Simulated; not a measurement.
# Pd4Ce2In2, r2SCAN: a self-consistent calculation at fixed positions

Program: an electronic-structure code (development build), plane waves with its own PAW datasets. The cell is a slab in vacuum. It was generated, and needn't be a real material.

## Input

Lengths are in Å, energies in eV and positions fractional. Keys for the starting density, mixing and convergence are left out.

```yaml
crystal:
  lattice:
    - [4.795922, 0.0, 0.0]
    - [2.501279, 10.019522, 0.0]
    - [0.0, 0.0, 12.027867]
  atoms:
    - { symbol: Pd, position: [0.143412, 0.510772, 0.140806] }
    - { symbol: Pd, position: [0.417782, 0.977902, 0.168967] }
    - { symbol: Pd, position: [0.000541, 0.80179, 0.247249] }
    - { symbol: Pd, position: [0.292579, 0.255029, 0.283625] }
    - { symbol: Ce, position: [0.322003, 0.230964, 0.022078] }
    - { symbol: Ce, position: [0.554575, 0.700608, 0.073382] }
    - { symbol: In, position: [0.927444, 0.973828, 0.030035] }
    - { symbol: In, position: [0.730076, 0.390714, 0.200101] }
kpoints:
  mp_grid: { grid: [4, 2, 1], shift: [0.5, 0.0, 0.0] }
magnetization:
  spin_polarized: false
scf:
  occupations: { method: fermi_dirac }
  lower_state_search: standard
hamiltonian:
  pseudopotentials: { kind: paw }
  xc: r2scan
basis:
  ecutwfc: 500
```

## Result

- Free energy: -52342.3200 eV per cell, -6542.7900 eV per atom (its zero depends on the PAW datasets)
- Energy extrapolated to zero smearing: -52341.9824 eV per cell
- Valence electrons: 122
- k-points at the start of the run: 4
- Spin: not polarised

Electrons near each atom are the smooth valence density's integral over a sphere (radii in Å: Pd 1.40, Ce 1.40, In 1.40). The spheres may overlap, only waves up to 11 Å⁻¹ are summed, and the values aren't ionic charges.

| Atom | Electrons |
|---|---|
| Pd 1 | 17.19 |
| Pd 2 | 17.12 |
| Pd 3 | 17.01 |
| Pd 4 | 17.04 |
| Ce 5 | 9.20 |
| Ce 6 | 9.17 |
| In 7 | 11.36 |
| In 8 | 11.39 |

Long-wave Fourier components of the smooth valence density, as its integral over the cell times exp(-iG·r), in electrons:

| h k l | d, Å | Re | Im |
|---|---|---|---|
| 0 0 1 | 12.028 | 53.3 | -84.4 |
| 0 1 0 | 10.020 | 5.55 | -3.46 |
| 0 1 1 | 7.698 | 3.27 | 5.28 |
| 0 1 -1 | 7.698 | 6.36 | 2.60 |
| 0 0 2 | 6.014 | -26.7 | -44.2 |
| 0 1 2 | 5.156 | 16.5 | 6.40 |
| 0 1 -2 | 5.156 | -4.16 | -2.52 |
| 0 2 0 | 5.010 | 0.35 | 19.4 |
| 1 1 0 | 4.675 | -21.6 | 15.8 |
| 1 0 0 | 4.653 | 4.91 | -23.4 |
| 0 2 1 | 4.625 | 36.2 | 3.98 |
| 0 2 -1 | 4.625 | -3.07 | -1.46 |
| 1 1 1 | 4.357 | 6.55 | 20.5 |
| 1 1 -1 | 4.357 | -16.2 | -16.1 |

This state isn't known to be the ground state.
